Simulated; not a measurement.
# S4HgAs2, PBE +U: a self-consistent calculation at fixed positions

Program: an electronic-structure code (development build), plane waves with its own PAW datasets. The cell is a known structure type with other elements put in, then strained and with its atoms displaced. It was generated, and needn't be a real material.

## Input

Lengths are in Å, energies in eV and positions fractional. Keys for the starting density, mixing and convergence are left out.

```yaml
crystal:
  lattice:
    - [-0.032194, 5.587243, 0.041196]
    - [5.542069, -0.032194, 0.033824]
    - [2.720315, 2.735356, -5.535498]
  atoms:
    - { symbol: S, position: [0.360844, 0.412464, 0.719318] }
    - { symbol: S, position: [0.593306, 0.082459, 0.298182] }
    - { symbol: S, position: [0.90411, 0.864479, 0.695884] }
    - { symbol: S, position: [0.138467, 0.621817, 0.284034] }
    - { symbol: Hg, position: [0.016449, 0.021661, 0.994881] }
    - { symbol: As, position: [0.733207, 0.277192, 0.492569] }
    - { symbol: As, position: [0.498073, 0.559954, 0.960928] }
kpoints:
  mp_grid: { grid: [4, 4, 3], shift: [0.0, 0.0, 0.5] }
magnetization:
  spin_polarized: false
scf:
  occupations: { method: fermi_dirac, width: 0.0191 }
  lower_state_search: "off"
hamiltonian:
  pseudopotentials: { kind: paw }
  xc: pbe
  hubbard:
    projectors: all-electron-ortho-atomic
    sites: [{ species: As, l: p, u_eff: 1.47 }]
basis:
  ecutwfc: 420
```

## Result

- Free energy: -27130.5008 eV per cell, -3875.7858 eV per atom (its zero depends on the PAW datasets)
- Energy extrapolated to zero smearing: -27130.5002 eV per cell
- Valence electrons: 74
- k-points at the start of the run: 26
- Spin: not polarised

Electrons near each atom are the smooth valence density's integral over a sphere (radii in Å: S 1.32, Hg 1.40, As 1.40). The spheres may overlap, only waves up to 11 Å⁻¹ are summed, and the values aren't ionic charges.

| Atom | Electrons |
|---|---|
| S 1 | 5.35 |
| S 2 | 5.21 |
| S 3 | 5.20 |
| S 4 | 5.24 |
| Hg 5 | 18.59 |
| As 6 | 13.89 |
| As 7 | 13.80 |

Eigenvalues of the Hubbard occupation matrices (for one spin):

- As 6 4p: 0.42 0.43 0.45
- As 7 4p: 0.41 0.42 0.49

Long-wave Fourier components of the smooth valence density, as its integral over the cell times exp(-iG·r), in electrons:

| h k l | d, Å | Re | Im |
|---|---|---|---|
| 0 0 1 | 5.572 | 11.8 | 3.00 |
| 1 0 0 | 5.024 | 2.59 | 8.78 |
| 0 1 0 | 4.987 | 2.40 | -8.07 |
| 1 0 1 | 4.964 | 6.04 | -15.5 |
| 0 1 1 | 4.938 | 4.81 | 10.1 |
| 1 -1 0 | 3.958 | 14.2 | 2.60 |
| 1 1 1 | 3.911 | 14.4 | -5.61 |
| 1 1 0 | 3.231 | 32.6 | 3.96 |
| 1 -1 -1 | 3.229 | 33.4 | -7.37 |
| 1 -1 1 | 3.224 | 31.6 | 21.2 |
| 1 1 2 | 3.173 | 33.8 | -11.3 |
| 1 0 -1 | 3.115 | 3.41 | -10.4 |
| 0 1 -1 | 3.103 | 6.08 | 14.1 |
| 1 0 2 | 3.072 | 2.18 | 4.59 |

This state isn't known to be the ground state.
